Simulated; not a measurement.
# Pu2O4, LDA: a self-consistent calculation at fixed positions

Program: an electronic-structure code (development build), plane waves with its own PAW datasets. The cell is a known structure type with other elements put in, at an estimated volume. It was generated, and needn't be a real material.

## Input

Lengths are in Å, energies in eV and positions fractional. Keys for the starting density, mixing and convergence are left out.

```yaml
crystal:
  lattice:
    - [2.73414364, 2.73414364, 0.0]
    - [-2.73414364, 2.73414364, 0.0]
    - [0.0, 0.0, 5.46828728]
  atoms:
    - { symbol: Pu, position: [0.0, 0.0, 0.0], spin: 4.0 }
    - { symbol: Pu, position: [0.5, 0.5, 0.5], spin: 4.0 }
    - { symbol: O, position: [0.5, 0.0, 0.25] }
    - { symbol: O, position: [0.0, 0.5, 0.75] }
    - { symbol: O, position: [0.5, 0.0, 0.75] }
    - { symbol: O, position: [0.0, 0.5, 0.25] }
kpoints:
  mp_grid: { grid: [5, 5, 4], shift: [0.0, 0.0, 0.5] }
magnetization:
  spin_polarized: true
scf:
  occupations: { method: fermi_dirac }
hamiltonian:
  pseudopotentials: { kind: paw }
  xc: lda
basis:
  ecutwfc: 420
```

## Result

- Free energy: -31585.1537 eV per cell, -5264.1923 eV per atom (its zero depends on the PAW datasets)
- Energy extrapolated to zero smearing: -31585.0205 eV per cell
- Valence electrons: 56
- k-points at the start of the run: 12
- Spin: collinear
- Total spin moment of the cell: about 8.0 μB

Electrons near each atom are the smooth valence density's integral over a sphere (radii in Å: Pu 1.40, O 0.95). The spheres may overlap, only waves up to 11 Å⁻¹ are summed, and the values aren't ionic charges. The spin moments are the program's own, from other spheres that don't overlap.

| Atom | Electrons | Spin moment, μB |
|---|---|---|
| Pu 1 | 13.25 | 3.77 |
| Pu 2 | 13.25 | 3.77 |
| O 3 | 5.64 | -0.13 |
| O 4 | 5.64 | -0.13 |
| O 5 | 5.64 | -0.13 |
| O 6 | 5.64 | -0.13 |

Long-wave Fourier components of the smooth valence density, as the integral over the cell of the density times exp(-iG·r), in electrons:

| h k l | d, Å | Re | Im |
|---|---|---|---|
| 1 0 1 | 3.157 | 15.8 | 0.00 |
| 1 0 -1 | 3.157 | 15.8 | 0.00 |
| 0 1 1 | 3.157 | 15.8 | 0.00 |
| 0 1 -1 | 3.157 | 15.8 | 0.00 |
| 0 0 2 | 2.734 | -3.87 | 0.00 |
| 1 1 0 | 2.734 | -3.88 | 0.00 |
| 1 -1 0 | 2.734 | -3.88 | 0.00 |
| 2 0 0 | 1.933 | 17.7 | 0.00 |
| 0 2 0 | 1.933 | 17.7 | 0.00 |
| 1 1 2 | 1.933 | 17.7 | 0.00 |
| 1 1 -2 | 1.933 | 17.7 | 0.00 |
| 1 -1 2 | 1.933 | 17.7 | 0.00 |
| 1 -1 -2 | 1.933 | 17.7 | 0.00 |
| 2 -1 1 | 1.649 | 3.56 | 0.00 |

This state isn't known to be the ground state. An open f shell has many self-consistent states, and a run often ends in a higher one.
